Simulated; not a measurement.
# Sb4As2S3, PBE: a self-consistent calculation at fixed positions

Program: an electronic-structure code (development build), plane waves with its own PAW datasets. The cell is a crystal's, with a point defect. It was generated, and needn't be a real material.

## Input

Lengths are in Å, energies in eV and positions fractional. Keys for the starting density, mixing and convergence are left out.

```yaml
crystal:
  lattice:
    - [0.007393, 4.049046, 0.007846]
    - [5.393686, -2.014486, 0.01203]
    - [-0.077189, 2.002046, -11.420321]
  atoms:
    - { symbol: Sb, position: [0.93924, 0.721675, 0.824119] }
    - { symbol: Sb, position: [0.049394, 0.282349, 0.17473] }
    - { symbol: Sb, position: [0.817285, 0.224297, 0.603718] }
    - { symbol: Sb, position: [0.189291, 0.769313, 0.400142] }
    - { symbol: As, position: [0.390064, 0.773189, 0.984612] }
    - { symbol: As, position: [0.620602, 0.232932, 0.015807] }
    - { symbol: S, position: [0.802201, 0.810073, 0.237949] }
    - { symbol: S, position: [0.589449, 0.780015, 0.597641] }
    - { symbol: S, position: [0.404532, 0.233297, 0.409383] }
kpoints:
  mp_grid: { grid: [5, 4, 2], shift: [0.0, 0.5, 0.0] }
magnetization:
  spin_polarized: false
scf:
  occupations: { method: fermi_dirac, width: 0.039 }
  lower_state_search: "off"
hamiltonian:
  pseudopotentials: { kind: paw }
  xc: pbe
total_charge: -1
basis:
  ecutwfc: 420
```

## Result

- Free energy: -38348.0717 eV per cell, -4260.8969 eV per atom (its zero depends on the PAW datasets)
- Energy extrapolated to zero smearing: -38348.0612 eV per cell
- Valence electrons: 109
- k-points at the start of the run: 20
- Spin: not polarised

Electrons near each atom are the smooth valence density's integral over a sphere (radii in Å: Sb 1.40, As 1.40, S 1.32). The spheres may overlap, only waves up to 11 Å⁻¹ are summed, and the values aren't ionic charges.

| Atom | Electrons |
|---|---|
| Sb 1 | 12.99 |
| Sb 2 | 13.00 |
| Sb 3 | 12.95 |
| Sb 4 | 12.92 |
| As 5 | 13.98 |
| As 6 | 13.98 |
| S 7 | 5.22 |
| S 8 | 5.28 |
| S 9 | 5.23 |

Long-wave Fourier components of the smooth valence density, as its integral over the cell times exp(-iG·r), in electrons:

| h k l | d, Å | Re | Im |
|---|---|---|---|
| 0 0 1 | 11.424 | 9.89 | -5.12 |
| 0 0 2 | 5.712 | 17.0 | -1.24 |
| 0 1 0 | 5.397 | 5.12 | 4.32 |
| 0 1 -1 | 4.899 | 7.56 | 0.95 |
| 0 1 1 | 4.861 | -12.5 | -0.53 |
| 0 1 -2 | 3.943 | 39.3 | -2.80 |
| 0 1 2 | 3.903 | -28.8 | -3.98 |
| 0 0 3 | 3.808 | 9.00 | 2.86 |
| 1 0 0 | 3.749 | 5.77 | 4.34 |
| 1 0 1 | 3.740 | -24.5 | 0.41 |
| 1 -1 0 | 3.736 | -25.0 | 1.38 |
| 1 -1 1 | 3.736 | 3.42 | -2.84 |
| 1 0 -1 | 3.407 | 4.54 | 2.42 |
| 1 -1 -1 | 3.391 | -10.3 | 2.11 |

This state isn't known to be the ground state.
